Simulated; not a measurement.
# Ag4Br2, r2SCAN: a self-consistent calculation at fixed positions

Program: an electronic-structure code (development build), plane waves with its own PAW datasets. The cell is a crystal's, with a point defect. It was generated, and needn't be a real material.

## Input

Lengths are in Å, energies in eV and positions fractional. Keys for the starting density, mixing and convergence are left out.

```yaml
crystal:
  lattice:
    - [5.174497, -0.071123, 0.066115]
    - [-0.071123, 5.357893, 0.124238]
    - [0.066115, 0.124238, 5.438596]
  atoms:
    - { symbol: Ag, position: [0.22584, 0.239432, 0.256683] }
    - { symbol: Ag, position: [0.250757, 0.743835, 0.746442] }
    - { symbol: Ag, position: [0.742091, 0.771191, 0.222116] }
    - { symbol: Br, position: [0.754642, 0.243476, 0.748032] }
    - { symbol: Br, position: [0.994476, 0.99825, 0.014713] }
    - { symbol: Ag, position: [0.505947, 0.501108, 0.511884] }
kpoints:
  mp_grid: { grid: [4, 4, 4], shift: [0.0, 0.5, 0.5] }
magnetization:
  spin_polarized: false
scf:
  occupations: { method: fermi_dirac }
  lower_state_search: "off"
hamiltonian:
  pseudopotentials: { kind: paw }
  xc: r2scan
total_charge: -1
basis:
  ecutwfc: 500
```

## Result

- Free energy: -35983.9377 eV per cell, -5997.3230 eV per atom (its zero depends on the PAW datasets)
- Energy extrapolated to zero smearing: -35983.8818 eV per cell
- Valence electrons: 91
- k-points at the start of the run: 32
- Spin: not polarised

Electrons near each atom are the smooth valence density's integral over a sphere (radii in Å: Ag 1.40, Br 1.40). The spheres may overlap, only waves up to 11 Å⁻¹ are summed, and the values aren't ionic charges.

| Atom | Electrons |
|---|---|
| Ag 1 | 18.29 |
| Ag 2 | 18.28 |
| Ag 3 | 18.58 |
| Br 4 | 6.50 |
| Br 5 | 7.21 |
| Ag 6 | 18.69 |

Long-wave Fourier components of the smooth valence density, as its integral over the cell times exp(-iG·r), in electrons:

| h k l | d, Å | Re | Im |
|---|---|---|---|
| 0 0 1 | 5.433 | -9.59 | -10.2 |
| 0 1 0 | 5.352 | -8.48 | 11.3 |
| 1 0 0 | 5.172 | -9.59 | -10.3 |
| 0 1 1 | 3.905 | 8.19 | -1.97 |
| 1 0 1 | 3.795 | 28.5 | 0.15 |
| 1 -1 0 | 3.772 | 28.5 | 4.50 |
| 0 1 -1 | 3.727 | 29.2 | 7.39 |
| 1 0 -1 | 3.699 | 7.66 | 5.83 |
| 1 1 0 | 3.668 | 8.19 | -1.82 |
| 1 -1 -1 | 3.119 | -10.5 | 41.7 |
| 1 1 1 | 3.114 | -14.1 | 43.1 |
| 1 -1 1 | 3.078 | -5.13 | -39.9 |
| 1 1 -1 | 2.972 | -9.67 | -39.6 |
| 0 0 2 | 2.716 | -22.9 | -5.82 |

This state isn't known to be the ground state.
